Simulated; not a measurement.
# Ir4Ga12, a composed functional: a self-consistent calculation at fixed positions

Program: an electronic-structure code (development build), plane waves with its own PAW datasets. The cell is a known structure type with other elements put in, at an estimated volume. It was generated, and needn't be a real material.

## Input

Lengths are in Å, energies in eV and positions fractional. Keys for the starting density, mixing and convergence are left out.

```yaml
crystal:
  lattice:
    - [-4.10494, 4.10494, 4.10494]
    - [4.10494, -4.10494, 4.10494]
    - [4.10494, 4.10494, -4.10494]
  atoms:
    - { symbol: Ir, position: [0.5, 0.5, 0.5] }
    - { symbol: Ir, position: [0.0, 0.0, 0.5] }
    - { symbol: Ir, position: [0.5, 0.0, 0.0] }
    - { symbol: Ir, position: [0.0, 0.5, 0.0] }
    - { symbol: Ga, position: [0.4945, 0.1538, 0.3407] }
    - { symbol: Ga, position: [0.8131, 0.1538, 0.6593] }
    - { symbol: Ga, position: [0.5055, 0.8462, 0.6593] }
    - { symbol: Ga, position: [0.1869, 0.8462, 0.3407] }
    - { symbol: Ga, position: [0.3407, 0.4945, 0.1538] }
    - { symbol: Ga, position: [0.6593, 0.8131, 0.1538] }
    - { symbol: Ga, position: [0.6593, 0.5055, 0.8462] }
    - { symbol: Ga, position: [0.3407, 0.1869, 0.8462] }
    - { symbol: Ga, position: [0.1538, 0.3407, 0.4945] }
    - { symbol: Ga, position: [0.1538, 0.6593, 0.8131] }
    - { symbol: Ga, position: [0.8462, 0.6593, 0.5055] }
    - { symbol: Ga, position: [0.8462, 0.3407, 0.1869] }
kpoints:
  mp_grid: { grid: [3, 3, 3], shift: [0.5, 0.5, 0.5] }
magnetization:
  spin_polarized: false
scf:
  occupations: { method: fermi_dirac }
  lower_state_search: "off"
hamiltonian:
  pseudopotentials: { kind: paw }
  xc: { exchange: slater, correlation: lyp }
basis:
  ecutwfc: 420
```

## Result

- Free energy: -90308.1323 eV per cell, -5644.2583 eV per atom (its zero depends on the PAW datasets)
- Energy extrapolated to zero smearing: -90308.0319 eV per cell
- Valence electrons: 224
- k-points at the start of the run: 4
- Spin: not polarised

Electrons near each atom are the smooth valence density's integral over a sphere (radii in Å: Ir 1.40, Ga 1.40). The spheres may overlap, only waves up to 11 Å⁻¹ are summed, and the values aren't ionic charges.

| Atom | Electrons |
|---|---|
| Ir 1 | 16.49 |
| Ir 2 | 16.49 |
| Ir 3 | 16.49 |
| Ir 4 | 16.49 |
| Ga 5 | 12.50 |
| Ga 6 | 12.50 |
| Ga 7 | 12.50 |
| Ga 8 | 12.50 |
| Ga 9 | 12.50 |
| Ga 10 | 12.50 |
| Ga 11 | 12.50 |
| Ga 12 | 12.50 |
| Ga 13 | 12.50 |
| Ga 14 | 12.50 |
| Ga 15 | 12.50 |
| Ga 16 | 12.50 |

Long-wave Fourier components of the smooth valence density, as its integral over the cell times exp(-iG·r), in electrons:

| h k l | d, Å | Re | Im |
|---|---|---|---|
| 0 0 1 | 5.805 | -12.8 | 0.00 |
| 0 1 0 | 5.805 | -12.8 | 0.00 |
| 0 1 -1 | 5.805 | -12.8 | 0.00 |
| 1 0 0 | 5.805 | -12.8 | 0.00 |
| 1 0 -1 | 5.805 | -12.8 | 0.00 |
| 1 -1 0 | 5.805 | -12.8 | 0.00 |
| 1 1 -1 | 4.105 | -41.3 | 0.00 |
| 1 -1 1 | 4.105 | -41.3 | 0.00 |
| 1 -1 -1 | 4.105 | -41.3 | 0.00 |
| 0 1 1 | 3.352 | -13.5 | 0.00 |
| 0 1 -2 | 3.352 | -13.5 | 0.00 |
| 0 2 -1 | 3.352 | -13.5 | 0.00 |
| 1 0 1 | 3.352 | -13.5 | 0.00 |
| 1 0 -2 | 3.352 | -13.5 | 0.00 |

This state isn't known to be the ground state.
